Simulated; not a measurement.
# CeNi, r2SCAN: a self-consistent calculation at fixed positions

Program: an electronic-structure code (development build), plane waves with its own PAW datasets. The cell is a known structure type with other elements put in, at an estimated volume. It was generated, and needn't be a real material.

## Input

Lengths are in Å, energies in eV and positions fractional. Keys for the starting density, mixing and convergence are left out.

```yaml
crystal:
  lattice:
    - [0.0, 2.596994, 2.596994]
    - [2.596994, 0.0, 2.596994]
    - [2.596994, 2.596994, 0.0]
  atoms:
    - { symbol: Ce, position: [0.0, 0.0, 0.0] }
    - { symbol: Ni, position: [0.5, 0.5, 0.5] }
kpoints:
  mp_grid: { grid: [6, 6, 6], shift: [0.0, 0.0, 0.0] }
magnetization:
  spin_polarized: false
scf:
  occupations: { method: gaussian, width: 0.064 }
  lower_state_search: standard
hamiltonian:
  pseudopotentials: { kind: paw }
  xc: r2scan
basis:
  ecutwfc: 500
```

## Result

- Free energy: -12434.7498 eV per cell, -6217.3749 eV per atom (its zero depends on the PAW datasets)
- Energy extrapolated to zero smearing: -12434.7458 eV per cell
- Valence electrons: 30
- k-points at the start of the run: 16
- Spin: not polarised

Electrons near each atom are the smooth valence density's integral over a sphere (radii in Å: Ce 1.40, Ni 1.38). The spheres may overlap, only waves up to 11 Å⁻¹ are summed, and the values aren't ionic charges.

| Atom | Electrons |
|---|---|
| Ce 1 | 9.83 |
| Ni 2 | 18.12 |

Long-wave Fourier components of the smooth valence density, as its integral over the cell times exp(-iG·r), in electrons:

| h k l | d, Å | Re | Im |
|---|---|---|---|
| 0 0 1 | 2.999 | -9.12 | 0.00 |
| 0 1 0 | 2.999 | -9.12 | 0.00 |
| 1 0 0 | 2.999 | -9.12 | 0.00 |
| 1 1 1 | 2.999 | -9.12 | 0.00 |
| 0 1 1 | 2.597 | 16.1 | 0.00 |
| 1 0 1 | 2.597 | 16.1 | 0.00 |
| 1 1 0 | 2.597 | 16.1 | 0.00 |
| 0 1 -1 | 1.836 | 10.5 | 0.00 |
| 1 0 -1 | 1.836 | 10.5 | 0.00 |
| 1 1 2 | 1.836 | 10.5 | 0.00 |
| 1 2 1 | 1.836 | 10.5 | 0.00 |
| 1 -1 0 | 1.836 | 10.5 | 0.00 |
| 2 1 1 | 1.836 | 10.5 | 0.00 |
| 0 1 2 | 1.566 | -8.22 | 0.00 |

This state isn't known to be the ground state.
